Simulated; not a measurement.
# Ni2C2O6, a composed functional: a self-consistent calculation at fixed positions

Program: an electronic-structure code (development build), plane waves with its own PAW datasets. The cell is a known structure type with other elements put in, at an estimated volume. It was generated, and needn't be a real material.

## Input

Lengths are in Å, energies in eV and positions fractional. Keys for the starting density, mixing and convergence are left out.

```yaml
crystal:
  lattice:
    - [2.27445461, 3.93946949, 0.0]
    - [-2.27445461, 3.93946949, 0.0]
    - [-2.27445461, 1.3131535, 4.7287188]
  atoms:
    - { symbol: Ni, position: [0.0, 0.0, 0.0] }
    - { symbol: Ni, position: [0.5, 0.0, 0.5] }
    - { symbol: C, position: [0.25, 0.5, 0.75] }
    - { symbol: C, position: [0.75, 0.5, 0.25] }
    - { symbol: O, position: [0.5279, 0.2221, 0.75] }
    - { symbol: O, position: [0.25, 0.7779, 0.75] }
    - { symbol: O, position: [0.9721, 0.5, 0.75] }
    - { symbol: O, position: [0.4721, 0.7779, 0.25] }
    - { symbol: O, position: [0.75, 0.2221, 0.25] }
    - { symbol: O, position: [0.0279, 0.5, 0.25] }
kpoints:
  mp_grid: { grid: [5, 5, 4], shift: [0.0, 0.5, 0.0] }
magnetization:
  spin_polarized: false
scf:
  occupations: { method: fermi_dirac }
  lower_state_search: "off"
hamiltonian:
  pseudopotentials: { kind: paw }
  xc: { exchange: slater, correlation: vwn5 }
basis:
  ecutwfc: 420
```

## Result

- Free energy: -15360.5478 eV per cell, -1536.0548 eV per atom (its zero depends on the PAW datasets)
- Energy extrapolated to zero smearing: -15360.3983 eV per cell
- Valence electrons: 80
- k-points at the start of the run: 33
- Spin: not polarised

Electrons near each atom are the smooth valence density's integral over a sphere (radii in Å: Ni 1.38, C 1.06, O 0.95). The spheres may overlap, only waves up to 11 Å⁻¹ are summed, and the values aren't ionic charges.

| Atom | Electrons |
|---|---|
| Ni 1 | 17.86 |
| Ni 2 | 17.86 |
| C 3 | 6.25 |
| C 4 | 6.25 |
| O 5 | 5.99 |
| O 6 | 5.99 |
| O 7 | 5.99 |
| O 8 | 5.99 |
| O 9 | 5.99 |
| O 10 | 5.99 |

Long-wave Fourier components of the smooth valence density, as its integral over the cell times exp(-iG·r), in electrons:

| h k l | d, Å | Re | Im |
|---|---|---|---|
| 1 1 1 | 3.444 | 17.8 | 0.00 |
| 0 1 0 | 3.444 | 17.8 | 0.00 |
| 1 0 -1 | 3.444 | 17.8 | 0.00 |
| 0 1 2 | 2.636 | 33.9 | 0.00 |
| 1 0 1 | 2.636 | 33.9 | 0.00 |
| 1 1 -1 | 2.636 | 33.9 | 0.00 |
| 0 0 2 | 2.364 | -1.21 | 0.00 |
| 1 2 1 | 2.275 | 16.8 | 0.00 |
| 1 -1 -1 | 2.275 | 16.8 | 0.00 |
| 2 1 0 | 2.275 | 16.8 | 0.00 |
| 1 2 0 | 2.050 | 14.4 | 0.00 |
| 1 2 2 | 2.050 | -14.4 | 0.00 |
| 1 -1 0 | 2.050 | -14.4 | 0.00 |
| 1 -1 -2 | 2.050 | 14.4 | 0.00 |

This state isn't known to be the ground state.
